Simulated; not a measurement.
# Li2Ti4O8, r2SCAN: a self-consistent calculation at fixed positions

Program: an electronic-structure code (development build), plane waves with its own PAW datasets. The cell matches entry 1001100 of the Crystallography Open Database, at 1.029 times its volume per atom.

## Input

Lengths are in Å, energies in eV and positions fractional. Keys for the starting density, mixing and convergence are left out.

```yaml
crystal:
  lattice:
    - [0.0, 4.23508041, 4.23508041]
    - [4.23508041, 0.0, 4.23508041]
    - [4.23508041, 4.23508041, 0.0]
  atoms:
    - { symbol: Li, position: [0.0, 0.0, 0.0] }
    - { symbol: Li, position: [0.25, 0.25, 0.25] }
    - { symbol: Ti, position: [0.625, 0.625, 0.625] }
    - { symbol: Ti, position: [0.125, 0.625, 0.625] }
    - { symbol: Ti, position: [0.625, 0.625, 0.125] }
    - { symbol: Ti, position: [0.625, 0.125, 0.625] }
    - { symbol: O, position: [0.39, 0.39, 0.39] }
    - { symbol: O, position: [0.42, 0.86, 0.86] }
    - { symbol: O, position: [0.39, 0.39, 0.83] }
    - { symbol: O, position: [0.86, 0.42, 0.86] }
    - { symbol: O, position: [0.83, 0.39, 0.39] }
    - { symbol: O, position: [0.86, 0.86, 0.86] }
    - { symbol: O, position: [0.39, 0.83, 0.39] }
    - { symbol: O, position: [0.86, 0.86, 0.42] }
kpoints:
  mp_grid: { grid: [4, 4, 4], shift: [0.0, 0.0, 0.0] }
magnetization:
  spin_polarized: false
scf:
  occupations: { method: fermi_dirac }
  lower_state_search: "off"
hamiltonian:
  pseudopotentials: { kind: paw }
  xc: r2scan
basis:
  ecutwfc: 500
```

## Result

- Free energy: -14999.0679 eV per cell, -1071.3620 eV per atom (its zero depends on the PAW datasets)
- Energy extrapolated to zero smearing: -14998.9826 eV per cell
- Valence electrons: 102
- k-points at the start of the run: 8
- Spin: not polarised

Electrons near each atom are the smooth valence density's integral over a sphere (radii in Å: Li 1.40, Ti 1.40, O 0.95). The spheres may overlap, only waves up to 11 Å⁻¹ are summed, and the values aren't ionic charges.

| Atom | Electrons |
|---|---|
| Li 1 | 3.11 |
| Li 2 | 3.11 |
| Ti 3 | 11.77 |
| Ti 4 | 11.77 |
| Ti 5 | 11.77 |
| Ti 6 | 11.77 |
| O 7 | 5.79 |
| O 8 | 5.79 |
| O 9 | 5.79 |
| O 10 | 5.79 |
| O 11 | 5.79 |
| O 12 | 5.79 |
| O 13 | 5.79 |
| O 14 | 5.79 |

Long-wave Fourier components of the smooth valence density, as its integral over the cell times exp(-iG·r), in electrons:

| h k l | d, Å | Re | Im |
|---|---|---|---|
| 0 0 1 | 4.890 | -15.4 | 15.4 |
| 0 1 0 | 4.890 | -15.4 | 15.4 |
| 1 0 0 | 4.890 | -15.4 | 15.4 |
| 1 1 1 | 4.890 | -15.4 | -15.4 |
| 0 1 -1 | 2.995 | 4.98 | 0.00 |
| 1 0 -1 | 2.995 | 4.98 | 0.00 |
| 1 1 2 | 2.995 | 4.98 | 0.00 |
| 1 -1 0 | 2.995 | 4.98 | 0.00 |
| 1 2 1 | 2.995 | 4.98 | 0.00 |
| 2 1 1 | 2.995 | 4.98 | 0.00 |
| 0 1 2 | 2.554 | 9.45 | 9.45 |
| 0 2 1 | 2.554 | 9.45 | 9.45 |
| 1 0 2 | 2.554 | 9.45 | 9.45 |
| 1 1 -1 | 2.554 | 9.45 | -9.45 |

This state isn't known to be the ground state.
